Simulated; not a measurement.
# Ho2Si4Pt4, PBE: a self-consistent calculation at fixed positions

Program: an electronic-structure code (development build), plane waves with its own PAW datasets. The cell is disordered. It was generated, and needn't be a real material.

## Input

Lengths are in Å, energies in eV and positions fractional. Keys for the starting density, mixing and convergence are left out.

```yaml
crystal:
  lattice:
    - [6.154533, -0.659317, -0.561203]
    - [0.207781, 5.915591, 0.020013]
    - [-0.10249, -1.013545, 5.105491]
  atoms:
    - { symbol: Ho, position: [0.94493, 0.941873, 0.066842] }
    - { symbol: Ho, position: [0.272684, 0.014085, 0.613888] }
    - { symbol: Si, position: [0.636769, 0.763679, 0.631601] }
    - { symbol: Si, position: [0.952047, 0.462292, 0.017002] }
    - { symbol: Si, position: [0.984426, 0.522584, 0.585115] }
    - { symbol: Si, position: [0.689196, 0.304966, 0.234698] }
    - { symbol: Pt, position: [0.819766, 0.134582, 0.599936] }
    - { symbol: Pt, position: [0.2962, 0.335634, 0.183802] }
    - { symbol: Pt, position: [0.424962, 0.84447, 0.092037] }
    - { symbol: Pt, position: [0.568693, 0.430743, 0.83136] }
kpoints:
  mp_grid: { grid: [3, 3, 4], shift: [0.5, 0.0, 0.0] }
magnetization:
  spin_polarized: false
scf:
  occupations: { method: fermi_dirac }
  lower_state_search: "off"
hamiltonian:
  pseudopotentials: { kind: paw }
  xc: pbe
basis:
  ecutwfc: 420
```

## Result

- Free energy: -75272.6289 eV per cell, -7527.2629 eV per atom (its zero depends on the PAW datasets)
- Energy extrapolated to zero smearing: -75271.9243 eV per cell
- Valence electrons: 130
- k-points at the start of the run: 19
- Spin: not polarised

Electrons near each atom are the smooth valence density's integral over a sphere (radii in Å: Ho 1.40, Si 1.40, Pt 1.40). The spheres may overlap, only waves up to 11 Å⁻¹ are summed, and the values aren't ionic charges.

| Atom | Electrons |
|---|---|
| Ho 1 | 19.11 |
| Ho 2 | 19.01 |
| Si 3 | 3.41 |
| Si 4 | 3.74 |
| Si 5 | 3.34 |
| Si 6 | 3.73 |
| Pt 7 | 17.28 |
| Pt 8 | 16.98 |
| Pt 9 | 16.83 |
| Pt 10 | 17.19 |

Long-wave Fourier components of the smooth valence density, as its integral over the cell times exp(-iG·r), in electrons:

| h k l | d, Å | Re | Im |
|---|---|---|---|
| 1 0 0 | 6.166 | -8.81 | -7.36 |
| 0 1 0 | 5.785 | 25.8 | -13.9 |
| 0 0 1 | 5.082 | 15.5 | 4.67 |
| 1 -1 0 | 4.423 | 16.2 | -4.92 |
| 0 1 -1 | 4.263 | -14.9 | 13.3 |
| 1 0 -1 | 4.137 | 8.32 | 3.30 |
| 1 1 0 | 4.041 | 20.8 | -6.76 |
| 1 0 1 | 3.737 | -18.6 | -4.94 |
| 1 1 -1 | 3.540 | -7.89 | -6.01 |
| 0 1 1 | 3.489 | -1.57 | 14.5 |
| 1 -1 1 | 3.474 | 32.2 | -3.43 |
| 1 -1 -1 | 3.214 | 1.06 | 8.87 |
| 2 0 0 | 3.083 | -4.23 | 27.1 |
| 0 2 0 | 2.893 | 19.6 | 23.8 |

This state isn't known to be the ground state.
